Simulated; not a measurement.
# SeBeO4, a composed functional: a self-consistent calculation at fixed positions

Program: an electronic-structure code (development build), plane waves with its own PAW datasets. The cell is a known structure type with other elements put in, at an estimated volume, with no exact symmetry. It was generated, and needn't be a real material.

## Input

Lengths are in Å, energies in eV and positions fractional. Keys for the starting density, mixing and convergence are left out.

```yaml
crystal:
  lattice:
    - [0.00360392, 4.60555632, -0.00204919]
    - [4.60286595, 0.00360392, -0.00088842]
    - [2.30391732, 2.30615445, -3.53483806]
  atoms:
    - { symbol: Se, position: [0.972101, 0.006439, 0.014232] }
    - { symbol: Be, position: [0.750407, 0.267285, 0.521636] }
    - { symbol: O, position: [0.345681, 0.991236, 0.756919] }
    - { symbol: O, position: [0.006577, 0.112492, 0.289527] }
    - { symbol: O, position: [0.891203, 0.241601, 0.748349] }
    - { symbol: O, position: [0.738186, 0.634035, 0.261016] }
kpoints:
  mp_grid: { grid: [3, 3, 3], shift: [0, 0, 0] }
magnetization:
  spin_polarized: false
scf:
  occupations: { method: fermi_dirac }
hamiltonian:
  pseudopotentials: { kind: paw }
  xc:
    exchange: pbe
    correlation: pbe
    exx: { coeff: 0.449, omega: 0.321 }
basis:
  ecutwfc: 420
```

## Result

The hybrid ran on the mesh above. Its free energy and density were then corrected to a 5×5×5 mesh, by adding the change that a PBE run showed between the two meshes.

- Free energy: -7829.0788 eV per cell, -1304.8465 eV per atom (its zero depends on the PAW datasets)
- Valence electrons: 42
- k-points at the start of the run: 14
- Spin: not polarised

Electrons near each atom are the smooth valence density's integral over a sphere (radii in Å: Se 1.40, Be 1.31, O 0.95). The spheres may overlap, only waves up to 11 Å⁻¹ are summed, and the values aren't ionic charges.

| Atom | Electrons |
|---|---|
| Se 1 | 19.92 |
| Be 2 | 5.01 |
| O 3 | 5.99 |
| O 4 | 5.87 |
| O 5 | 6.35 |
| O 6 | 6.13 |

Long-wave Fourier components of the smooth valence density, as its integral over the cell times exp(-iG·r), in electrons:

| h k l | d, Å | Re | Im |
|---|---|---|---|
| 1 0 1 | 3.860 | 16.2 | -3.82 |
| 0 1 1 | 3.858 | 16.8 | 4.87 |
| 1 0 0 | 3.857 | 17.5 | 6.66 |
| 0 1 0 | 3.856 | 17.6 | -5.52 |
| 0 0 1 | 3.533 | 9.33 | -0.75 |
| 1 1 1 | 3.258 | 10.7 | 2.16 |
| 1 -1 0 | 3.253 | 11.9 | 2.35 |
| 1 1 2 | 2.396 | 10.6 | 11.4 |
| 1 1 0 | 2.394 | 9.88 | -10.3 |
| 1 -1 1 | 2.394 | 7.95 | -9.97 |
| 1 -1 -1 | 2.393 | 7.91 | 12.7 |
| 2 0 1 | 2.303 | 0.20 | 1.95 |
| 0 2 1 | 2.301 | 1.87 | -0.58 |
| 1 0 2 | 2.098 | 4.58 | -1.24 |

This state isn't known to be the ground state.
